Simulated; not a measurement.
# Cl8Au4, a composed functional: a self-consistent calculation at fixed positions

Program: an electronic-structure code (development build), plane waves with its own PAW datasets. The cell is a known structure type with other elements put in, then strained and with its atoms displaced. It was generated, and needn't be a real material.

## Input

Lengths are in Å, energies in eV and positions fractional. Keys for the starting density, mixing and convergence are left out.

```yaml
crystal:
  lattice:
    - [-2.4e-05, 3.992802, 0.010087]
    - [2.997408, -1.982876, 5.385248]
    - [9.983905, 1.982798, -5.434237]
  atoms:
    - { symbol: Cl, position: [0.279791, 0.133329, 0.151619] }
    - { symbol: Cl, position: [0.840455, 0.366436, 0.36086] }
    - { symbol: Cl, position: [0.687565, 0.879757, 0.867013] }
    - { symbol: Cl, position: [0.209286, 0.62851, 0.639113] }
    - { symbol: Cl, position: [0.231621, 0.310998, 0.910385] }
    - { symbol: Cl, position: [0.297014, 0.198793, 0.582027] }
    - { symbol: Cl, position: [0.736158, 0.670075, 0.092257] }
    - { symbol: Cl, position: [0.656569, 0.813118, 0.416454] }
    - { symbol: Au, position: [0.744773, 0.257467, 0.757991] }
    - { symbol: Au, position: [0.258779, 0.730283, 0.25353] }
    - { symbol: Au, position: [0.010988, 0.985433, 0.996081] }
    - { symbol: Au, position: [0.50371, 0.495043, 0.510688] }
kpoints:
  mp_grid: { grid: [5, 3, 2], shift: [0.5, 0.5, 0.0] }
magnetization:
  spin_polarized: false
scf:
  occupations: { method: gaussian, width: 0.0436 }
  lower_state_search: "off"
hamiltonian:
  pseudopotentials: { kind: paw }
  xc: { exchange: pbe, correlation: lda }
basis:
  ecutwfc: 420
```

## Result

- Free energy: -61748.8030 eV per cell, -5145.7336 eV per atom (its zero depends on the PAW datasets)
- Energy extrapolated to zero smearing: -61748.8030 eV per cell
- Valence electrons: 132
- k-points at the start of the run: 16
- Spin: not polarised

Electrons near each atom are the smooth valence density's integral over a sphere (radii in Å: Cl 1.28, Au 1.40). The spheres may overlap, only waves up to 11 Å⁻¹ are summed, and the values aren't ionic charges.

| Atom | Electrons |
|---|---|
| Cl 1 | 6.27 |
| Cl 2 | 6.29 |
| Cl 3 | 6.47 |
| Cl 4 | 6.52 |
| Cl 5 | 6.34 |
| Cl 6 | 6.64 |
| Cl 7 | 6.32 |
| Cl 8 | 6.34 |
| Au 9 | 17.68 |
| Au 10 | 17.68 |
| Au 11 | 18.36 |
| Au 12 | 18.71 |

Long-wave Fourier components of the smooth valence density, as its integral over the cell times exp(-iG·r), in electrons:

| h k l | d, Å | Re | Im |
|---|---|---|---|
| 0 0 1 | 11.369 | -0.04 | 0.97 |
| 0 1 0 | 6.167 | -3.56 | -0.07 |
| 0 0 2 | 5.684 | 5.71 | 1.25 |
| 0 1 1 | 5.441 | 64.5 | 1.44 |
| 0 1 -1 | 5.402 | 3.98 | 0.34 |
| 0 1 2 | 4.198 | 3.38 | 5.30 |
| 0 1 -2 | 4.162 | 1.24 | -2.42 |
| 0 0 3 | 3.790 | -2.45 | 5.28 |
| 1 0 1 | 3.752 | 7.32 | 0.04 |
| 1 0 0 | 3.751 | -3.88 | -1.92 |
| 1 -1 0 | 3.745 | 9.67 | 2.01 |
| 1 -1 1 | 3.739 | 5.29 | -1.56 |
| 1 0 2 | 3.400 | -15.0 | 2.42 |
| 1 -1 -1 | 3.399 | 11.2 | -3.07 |

This state isn't known to be the ground state.
